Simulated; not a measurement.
# Sn, a composed functional: a self-consistent calculation at fixed positions

Program: an electronic-structure code (development build), plane waves with its own PAW datasets. The system is an isolated atom, molecule or cluster in a periodic box.

## Input

Lengths are in Å, energies in eV and positions fractional. Keys for the starting density, mixing and convergence are left out.

```yaml
crystal:
  lattice:
    - [10.831337, 0.0, 0.0]
    - [0.0, 9.848613, 0.0]
    - [0.0, 0.0, 11.05071]
  atoms:
    - { symbol: Sn, position: [0.072952, 0.357142, 0.993064] }
kpoints:
  mp_grid: { grid: [1, 1, 1], shift: [0.0, 0.0, 0.0] }
magnetization:
  spin_polarized: false
scf:
  occupations: { method: fermi_dirac }
  lower_state_search: "off"
hamiltonian:
  pseudopotentials: { kind: paw }
  xc: { exchange: { rpw86: 0.25, b88: 0.75 }, correlation: pbesol }
basis:
  ecutwfc: 420
```

## Result

- Free energy: -6057.8804 eV per cell, -6057.8804 eV per atom (its zero depends on the PAW datasets)
- Energy extrapolated to zero smearing: -6057.6894 eV per cell
- Valence electrons: 14
- k-points at the start of the run: 1
- Spin: not polarised

Electrons near each atom are the smooth valence density's integral over a sphere (radii in Å: Sn 1.40). The spheres may overlap, only waves up to 11 Å⁻¹ are summed, and the values aren't ionic charges.

| Atom | Electrons |
|---|---|
| Sn 1 | 11.97 |

Long-wave Fourier components of the smooth valence density, as its integral over the cell times exp(-iG·r), in electrons:

| h k l | d, Å | Re | Im |
|---|---|---|---|
| 0 0 1 | 11.051 | 13.3 | 0.58 |
| 1 0 0 | 10.831 | 11.9 | -5.86 |
| 0 1 0 | 9.849 | -8.16 | -10.2 |
| 1 0 1 | 7.735 | 11.5 | -5.07 |
| 1 0 -1 | 7.735 | 11.0 | -6.06 |
| 0 1 1 | 7.352 | -7.33 | -10.1 |
| 0 1 -1 | 7.352 | -8.18 | -9.39 |
| 1 1 0 | 7.287 | -11.3 | -5.29 |
| 1 -1 0 | 7.287 | -2.65 | 12.1 |
| 1 1 1 | 6.083 | -10.5 | -5.51 |
| 1 1 -1 | 6.083 | -10.9 | -4.57 |
| 1 -1 1 | 6.083 | -3.03 | 11.5 |
| 1 -1 -1 | 6.083 | -2.02 | 11.7 |
| 0 0 2 | 5.525 | 11.4 | 1.00 |

This state isn't known to be the ground state.
